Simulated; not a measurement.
# Tl3Y3Pd3, PBE: a self-consistent calculation at fixed positions

Program: an electronic-structure code (development build), plane waves with its own PAW datasets. The cell is a known structure type with other elements put in, then strained and with its atoms displaced. It was generated, and needn't be a real material.

## Input

Lengths are in Å, energies in eV and positions fractional. Keys for the starting density, mixing and convergence are left out.

```yaml
crystal:
  lattice:
    - [7.41886, 0.225002, -0.009381]
    - [-3.514572, 7.146472, 0.004014]
    - [-0.004497, -0.000375, 3.673917]
  atoms:
    - { symbol: Tl, position: [0.232224, 0.001677, 0.010047] }
    - { symbol: Tl, position: [0.765843, 0.757963, 0.972616] }
    - { symbol: Tl, position: [0.022769, 0.252816, 0.999595] }
    - { symbol: "Y", position: [0.578073, 0.00216, 0.490125] }
    - { symbol: "Y", position: [0.421414, 0.3911, 0.488029] }
    - { symbol: "Y", position: [0.006982, 0.602425, 0.511592] }
    - { symbol: Pd, position: [0.327219, 0.661474, 0.978887] }
    - { symbol: Pd, position: [0.656915, 0.324034, 0.003317] }
    - { symbol: Pd, position: [0.992222, 0.012169, 0.468784] }
kpoints:
  mp_grid: { grid: [3, 3, 5], shift: [0.0, 0.5, 0.5] }
magnetization:
  spin_polarized: false
scf:
  occupations: { method: fermi_dirac }
  lower_state_search: "off"
hamiltonian:
  pseudopotentials: { kind: paw }
  xc: pbe
basis:
  ecutwfc: 420
```

## Result

- Free energy: -66801.4193 eV per cell, -7422.3799 eV per atom (its zero depends on the PAW datasets)
- Energy extrapolated to zero smearing: -66801.3305 eV per cell
- Valence electrons: 126
- k-points at the start of the run: 23
- Spin: not polarised

Electrons near each atom are the smooth valence density's integral over a sphere (radii in Å: Tl 1.40, Y 1.40, Pd 1.40). The spheres may overlap, only waves up to 11 Å⁻¹ are summed, and the values aren't ionic charges.

| Atom | Electrons |
|---|---|
| Tl 1 | 11.57 |
| Tl 2 | 11.46 |
| Tl 3 | 11.52 |
| Y 4 | 8.84 |
| Y 5 | 8.91 |
| Y 6 | 8.86 |
| Pd 7 | 17.27 |
| Pd 8 | 17.35 |
| Pd 9 | 17.67 |

Long-wave Fourier components of the smooth valence density, as its integral over the cell times exp(-iG·r), in electrons:

| h k l | d, Å | Re | Im |
|---|---|---|---|
| 0 1 0 | 7.250 | 6.77 | -2.57 |
| 1 0 0 | 6.757 | 6.18 | -2.06 |
| 1 -1 0 | 6.451 | 7.08 | -1.25 |
| 1 1 0 | 4.158 | 24.0 | 0.10 |
| 1 -2 0 | 3.946 | 25.5 | -0.26 |
| 2 -1 0 | 3.705 | 27.4 | 7.73 |
| 0 0 1 | 3.674 | 19.3 | -0.60 |
| 0 2 0 | 3.625 | 0.40 | -2.39 |
| 2 0 0 | 3.378 | 5.18 | -2.84 |
| 0 1 -1 | 3.277 | -9.64 | 4.36 |
| 0 1 1 | 3.277 | -16.9 | -3.59 |
| 1 0 -1 | 3.231 | -11.4 | -0.20 |
| 2 -2 0 | 3.225 | 3.13 | 0.83 |
| 1 0 1 | 3.224 | -11.4 | -3.88 |

This state isn't known to be the ground state.
